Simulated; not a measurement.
# Al15As16, r2SCAN: a self-consistent calculation at fixed positions

Program: an electronic-structure code (development build), plane waves with its own PAW datasets. The cell is a crystal's, with a point defect. It was generated, and needn't be a real material.

## Input

Lengths are in Å, energies in eV and positions fractional. Keys for the starting density, mixing and convergence are left out.

```yaml
crystal:
  lattice:
    - [-5.69314261, 5.69314261, 5.69314261]
    - [5.69314261, -5.69314261, 5.69314261]
    - [5.69314261, 5.69314261, -5.69314261]
  atoms:
    - { symbol: Al, position: [0.0, 0.25, 0.75] }
    - { symbol: Al, position: [0.0, 0.5, 0.5] }
    - { symbol: Al, position: [0.0, 0.75, 0.25] }
    - { symbol: Al, position: [0.25, 0.0, 0.75] }
    - { symbol: Al, position: [0.25, 0.25, 0.5] }
    - { symbol: Al, position: [0.25, 0.5, 0.25] }
    - { symbol: Al, position: [0.25, 0.75, 0.0] }
    - { symbol: Al, position: [0.5, 0.0, 0.5] }
    - { symbol: Al, position: [0.5, 0.25, 0.25] }
    - { symbol: Al, position: [0.5, 0.5, 0.0] }
    - { symbol: Al, position: [0.5, 0.75, 0.75] }
    - { symbol: Al, position: [0.75, 0.0, 0.25] }
    - { symbol: Al, position: [0.75, 0.25, 0.0] }
    - { symbol: Al, position: [0.75, 0.5, 0.75] }
    - { symbol: Al, position: [0.75, 0.75, 0.5] }
    - { symbol: As, position: [0.247264229, 0.247264229, 0.247264229], spin: 0.5 }
    - { symbol: As, position: [0.25, 0.5, 0.0] }
    - { symbol: As, position: [0.25, 0.75, 0.75] }
    - { symbol: As, position: [0.25, 0.0, 0.5] }
    - { symbol: As, position: [0.5, 0.25, 0.0] }
    - { symbol: As, position: [0.5, 0.5, 0.75] }
    - { symbol: As, position: [0.5, 0.75, 0.5] }
    - { symbol: As, position: [0.5, 0.0, 0.25] }
    - { symbol: As, position: [0.75, 0.25, 0.75] }
    - { symbol: As, position: [0.75, 0.5, 0.5] }
    - { symbol: As, position: [0.75, 0.75, 0.25] }
    - { symbol: As, position: [0.752735771, 0.0, 0.0], spin: 0.5 }
    - { symbol: As, position: [0.0, 0.25, 0.5] }
    - { symbol: As, position: [0.0, 0.5, 0.25] }
    - { symbol: As, position: [0.0, 0.752735771, 0.0], spin: 0.5 }
    - { symbol: As, position: [0.0, 0.0, 0.752735771], spin: 0.5 }
kpoints:
  mp_grid: { grid: [3, 3, 3], shift: [0.0, 0.0, 0.0] }
magnetization:
  spin_polarized: true
scf:
  occupations: { method: fermi_dirac, width: 0.076 }
hamiltonian:
  pseudopotentials: { kind: paw }
  xc: r2scan
basis:
  ecutwfc: 500
total_charge: -1
```

## Result

- Free energy: -85948.8607 eV per cell, -2772.5439 eV per atom (its zero depends on the PAW datasets)
- Energy extrapolated to zero smearing: -85948.8049 eV per cell
- Valence electrons: 286
- k-points at the start of the run: 4
- Spin: collinear

Electrons near each atom are the smooth valence density's integral over a sphere (radii in Å: Al 1.40, As 1.40). The spheres may overlap, only waves up to 11 Å⁻¹ are summed, and the values aren't ionic charges. The spin moments are the program's own, from other spheres that don't overlap.

| Atom | Electrons | Spin moment, μB |
|---|---|---|
| Al 1 | 2.17 | 0.00 |
| Al 2 | 2.18 | 0.01 |
| Al 3 | 2.17 | 0.00 |
| Al 4 | 2.17 | 0.00 |
| Al 5 | 2.17 | 0.00 |
| Al 6 | 2.17 | 0.00 |
| Al 7 | 2.17 | 0.00 |
| Al 8 | 2.18 | 0.01 |
| Al 9 | 2.17 | 0.00 |
| Al 10 | 2.18 | 0.01 |
| Al 11 | 2.17 | 0.00 |
| Al 12 | 2.17 | 0.00 |
| Al 13 | 2.17 | 0.00 |
| Al 14 | 2.17 | 0.00 |
| Al 15 | 2.17 | 0.00 |
| As 16 | 14.15 | 0.17 |
| As 17 | 14.36 | 0.02 |
| As 18 | 14.36 | 0.02 |
| As 19 | 14.36 | 0.02 |
| As 20 | 14.36 | 0.02 |
| As 21 | 14.36 | 0.02 |
| As 22 | 14.36 | 0.02 |
| As 23 | 14.36 | 0.02 |
| As 24 | 14.36 | 0.02 |
| As 25 | 14.36 | 0.02 |
| As 26 | 14.36 | 0.02 |
| As 27 | 14.15 | 0.17 |
| As 28 | 14.36 | 0.02 |
| As 29 | 14.36 | 0.02 |
| As 30 | 14.15 | 0.17 |
| As 31 | 14.15 | 0.17 |

Long-wave Fourier components of the smooth valence density, as its integral over the cell times exp(-iG·r), in electrons:

| h k l | d, Å | Re | Im |
|---|---|---|---|
| 0 0 1 | 8.051 | -1.76 | 0.00 |
| 0 1 0 | 8.051 | -1.76 | 0.00 |
| 0 1 -1 | 8.051 | -1.76 | 0.00 |
| 1 0 0 | 8.051 | -1.76 | 0.00 |
| 1 0 -1 | 8.051 | -1.76 | 0.00 |
| 1 -1 0 | 8.051 | -1.76 | 0.00 |
| 1 1 -1 | 5.693 | -0.91 | 0.00 |
| 1 -1 1 | 5.693 | -0.91 | 0.00 |
| 1 -1 -1 | 5.693 | -0.91 | 0.00 |
| 0 1 1 | 4.648 | -0.95 | -0.38 |
| 0 1 -2 | 4.648 | -0.95 | -0.38 |
| 0 2 -1 | 4.648 | -0.95 | 0.38 |
| 1 0 1 | 4.648 | -0.95 | -0.38 |
| 1 0 -2 | 4.648 | -0.95 | -0.38 |

This state isn't known to be the ground state.
